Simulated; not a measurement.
# Br6Cs2Te, PBE: a self-consistent calculation at fixed positions

Program: an electronic-structure code (development build), plane waves with its own PAW datasets. The cell is a known structure type with other elements put in, then strained and with its atoms displaced. It was generated, and needn't be a real material.

## Input

Lengths are in Å, energies in eV and positions fractional. Keys for the starting density, mixing and convergence are left out.

```yaml
crystal:
  lattice:
    - [0.017739, 5.303578, 5.313741]
    - [5.331581, 0.009126, 5.322354]
    - [5.329726, 5.310335, 0.010981]
  atoms:
    - { symbol: Br, position: [0.739403, 0.212488, 0.263676] }
    - { symbol: Br, position: [0.217693, 0.737585, 0.297412] }
    - { symbol: Br, position: [0.266892, 0.739198, 0.75116] }
    - { symbol: Br, position: [0.788268, 0.259709, 0.748822] }
    - { symbol: Br, position: [0.239094, 0.282161, 0.689649] }
    - { symbol: Br, position: [0.769101, 0.74598, 0.231513] }
    - { symbol: Cs, position: [0.222912, 0.263524, 0.262683] }
    - { symbol: Cs, position: [0.721492, 0.725692, 0.806581] }
    - { symbol: Te, position: [0.94819, 0.986247, 0.036472] }
kpoints:
  mp_grid: { grid: [3, 3, 3], shift: [0.5, 0.0, 0.5] }
magnetization:
  spin_polarized: false
scf:
  occupations: { method: fermi_dirac }
  lower_state_search: "off"
hamiltonian:
  pseudopotentials: { kind: paw }
  xc: pbe
basis:
  ecutwfc: 420
```

## Result

- Free energy: -35027.4500 eV per cell, -3891.9389 eV per atom (its zero depends on the PAW datasets)
- Energy extrapolated to zero smearing: -35027.4499 eV per cell
- Valence electrons: 76
- k-points at the start of the run: 14
- Spin: not polarised

Electrons near each atom are the smooth valence density's integral over a sphere (radii in Å: Br 1.40, Cs 1.40, Te 1.40). The spheres may overlap, only waves up to 11 Å⁻¹ are summed, and the values aren't ionic charges.

| Atom | Electrons |
|---|---|
| Br 1 | 6.18 |
| Br 2 | 6.07 |
| Br 3 | 6.07 |
| Br 4 | 6.18 |
| Br 5 | 6.08 |
| Br 6 | 6.31 |
| Cs 7 | 6.70 |
| Cs 8 | 6.70 |
| Te 9 | 14.25 |

Long-wave Fourier components of the smooth valence density, as the integral over the cell of the density times exp(-iG·r), in electrons:

| h k l | d, Å | Re | Im |
|---|---|---|---|
| 1 1 1 | 6.149 | 17.5 | 2.27 |
| 0 1 0 | 6.135 | 10.8 | 1.34 |
| 0 0 1 | 6.132 | 11.3 | -3.21 |
| 1 0 0 | 6.121 | 15.4 | 3.68 |
| 0 1 1 | 5.322 | 11.2 | -0.51 |
| 1 1 0 | 5.312 | 10.1 | 5.19 |
| 1 0 1 | 5.302 | 11.0 | 5.07 |
| 1 2 1 | 3.767 | 11.2 | -0.23 |
| 1 1 2 | 3.762 | 10.7 | 2.51 |
| 2 1 1 | 3.754 | 10.7 | 7.61 |
| 1 0 -1 | 3.753 | 8.84 | 12.0 |
| 0 1 -1 | 3.752 | 11.0 | 8.44 |
| 1 -1 0 | 3.751 | 11.0 | 5.84 |
| 1 2 2 | 3.213 | 9.99 | 0.20 |

This state isn't known to be the ground state.
